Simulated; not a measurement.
# YNi5, a composed functional: a self-consistent calculation at fixed positions

Program: an electronic-structure code (development build), plane waves with its own PAW datasets. The cell is strained, with displaced atoms. It was generated, and needn't be a real material.

## Input

Lengths are in Å, energies in eV and positions fractional. Keys for the starting density, mixing and convergence are left out.

```yaml
crystal:
  lattice:
    - [2.406016, 4.193119, -0.002539]
    - [-2.42369, 4.203323, 0.00299]
    - [-0.00448, 0.000211, 3.886883]
  atoms:
    - { symbol: "Y", position: [0.00335, 0.938727, 0.035518] }
    - { symbol: Ni, position: [0.466667, 0.503887, 0.459749] }
    - { symbol: Ni, position: [0.438944, 0.056022, 0.54435] }
    - { symbol: Ni, position: [0.939772, 0.497035, 0.448099] }
    - { symbol: Ni, position: [0.326561, 0.316625, 0.06005] }
    - { symbol: Ni, position: [0.684146, 0.630469, 0.973115] }
kpoints:
  mp_grid: { grid: [4, 4, 5], shift: [0.5, 0.5, 0.0] }
magnetization:
  spin_polarized: false
scf:
  occupations: { method: fermi_dirac, width: 0.0673 }
  lower_state_search: "off"
hamiltonian:
  pseudopotentials: { kind: paw }
  xc:
    exchange: { pbe: { weight: 1.0, kappa: 0.804, mu: 0.1632 } }
    correlation: pbe
basis:
  ecutwfc: 420
```

## Result

- Free energy: -32897.7320 eV per cell, -5482.9553 eV per atom (its zero depends on the PAW datasets)
- Energy extrapolated to zero smearing: -32897.6667 eV per cell
- Valence electrons: 101
- k-points at the start of the run: 40
- Spin: not polarised

Electrons near each atom are the smooth valence density's integral over a sphere (radii in Å: Y 1.40, Ni 1.38). The spheres may overlap, only waves up to 11 Å⁻¹ are summed, and the values aren't ionic charges.

| Atom | Electrons |
|---|---|
| Y 1 | 9.04 |
| Ni 2 | 18.22 |
| Ni 3 | 18.04 |
| Ni 4 | 18.24 |
| Ni 5 | 18.33 |
| Ni 6 | 18.06 |

Long-wave Fourier components of the smooth valence density, as its integral over the cell times exp(-iG·r), in electrons:

| h k l | d, Å | Re | Im |
|---|---|---|---|
| 1 1 0 | 4.198 | -23.5 | -3.14 |
| 0 1 0 | 4.194 | -26.5 | -5.32 |
| 1 0 0 | 4.179 | -21.2 | -3.00 |
| 0 0 1 | 3.887 | -7.82 | -9.03 |
| 0 1 1 | 2.854 | -0.47 | 14.9 |
| 1 1 1 | 2.852 | 8.76 | 0.40 |
| 1 1 -1 | 2.852 | -1.99 | 4.11 |
| 1 0 -1 | 2.849 | 10.8 | 7.57 |
| 0 1 -1 | 2.848 | 8.37 | -6.01 |
| 1 0 1 | 2.843 | 2.39 | -0.06 |
| 1 2 0 | 2.426 | 13.5 | 16.5 |
| 2 1 0 | 2.417 | 18.8 | -4.55 |
| 1 -1 0 | 2.415 | 18.4 | -15.8 |
| 2 2 0 | 2.099 | 20.9 | 11.7 |

This state isn't known to be the ground state.
